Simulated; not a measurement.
# IrRb2, PBE with spin-orbit coupling: a self-consistent calculation at fixed positions

Program: an electronic-structure code (development build), plane waves with its own PAW datasets. The cell is a known structure type with other elements put in, then strained and with its atoms displaced. It was generated, and needn't be a real material.

## Input

Lengths are in Å, energies in eV and positions fractional. Keys for the starting density, mixing and convergence are left out.

```yaml
crystal:
  lattice:
    - [5.646378, -0.151926, 0.02812]
    - [-0.151926, 5.537496, -0.055143]
    - [0.018524, -0.036326, 3.460507]
  atoms:
    - { symbol: Ir, position: [0.00855, 0.009906, 0.947071], spin: 1, spin_axis: [0.63057, 0.71567, -0.30032] }
    - { symbol: Rb, position: [0.992928, 0.510556, 0.481313] }
    - { symbol: Rb, position: [0.492545, 0.01179, 0.502321] }
kpoints:
  mp_grid: { grid: [3, 3, 5], shift: [0.5, 0.5, 0.0] }
magnetization:
  noncollinear: true
  spin_orbit: true
scf:
  occupations: { method: fermi_dirac, width: 0.0127 }
hamiltonian:
  pseudopotentials: { kind: paw_fr }
  xc: pbe
basis:
  ecutwfc: 420
```

## Result

- Free energy: -18499.7133 eV per cell, -6166.5711 eV per atom (its zero depends on the PAW datasets)
- Energy extrapolated to zero smearing: -18499.7126 eV per cell
- Valence electrons: 35
- k-points at the start of the run: 45
- Spin: spinor wavefunctions
- Total spin moment of the cell: about (0.0, 0.0, 0.0) μB

Electrons near each atom are the smooth valence density's integral over a sphere (radii in Å: Ir 1.40, Rb 1.40). The spheres may overlap, only waves up to 11 Å⁻¹ are summed, and the values aren't ionic charges. The spin moments are the program's own, under a smooth weight round each atom that overlaps its neighbours', so an atom can show some of a neighbour's spin and they needn't add up to the total.

| Atom | Electrons | Spin moment (x, y, z), μB |
|---|---|---|
| Ir 1 | 15.69 | -0.03, 0.01, 0.00 |
| Rb 2 | 7.53 | 0.00, 0.00, 0.00 |
| Rb 3 | 7.52 | 0.00, 0.00, 0.00 |

Long-wave Fourier components of the smooth valence density, as its integral over the cell times exp(-iG·r), in electrons:

| h k l | d, Å | Re | Im |
|---|---|---|---|
| 1 0 0 | 5.640 | 14.8 | -0.81 |
| 0 1 0 | 5.531 | 14.7 | -0.97 |
| 1 -1 0 | 4.060 | 1.35 | -1.19 |
| 1 1 0 | 3.846 | 1.21 | -1.13 |
| 0 0 1 | 3.460 | 1.14 | 3.22 |
| 1 0 1 | 2.962 | 9.58 | 2.18 |
| 0 1 -1 | 2.960 | 9.09 | -4.31 |
| 1 0 -1 | 2.937 | 9.09 | -3.18 |
| 0 1 1 | 2.907 | 9.37 | 3.15 |
| 2 0 0 | 2.820 | 16.7 | -0.30 |
| 0 2 0 | 2.765 | 16.2 | -2.15 |
| 1 -1 1 | 2.662 | 15.2 | 4.12 |
| 1 -1 -1 | 2.606 | 14.9 | -2.31 |
| 1 1 -1 | 2.582 | 14.3 | -4.19 |

This state isn't known to be the ground state.
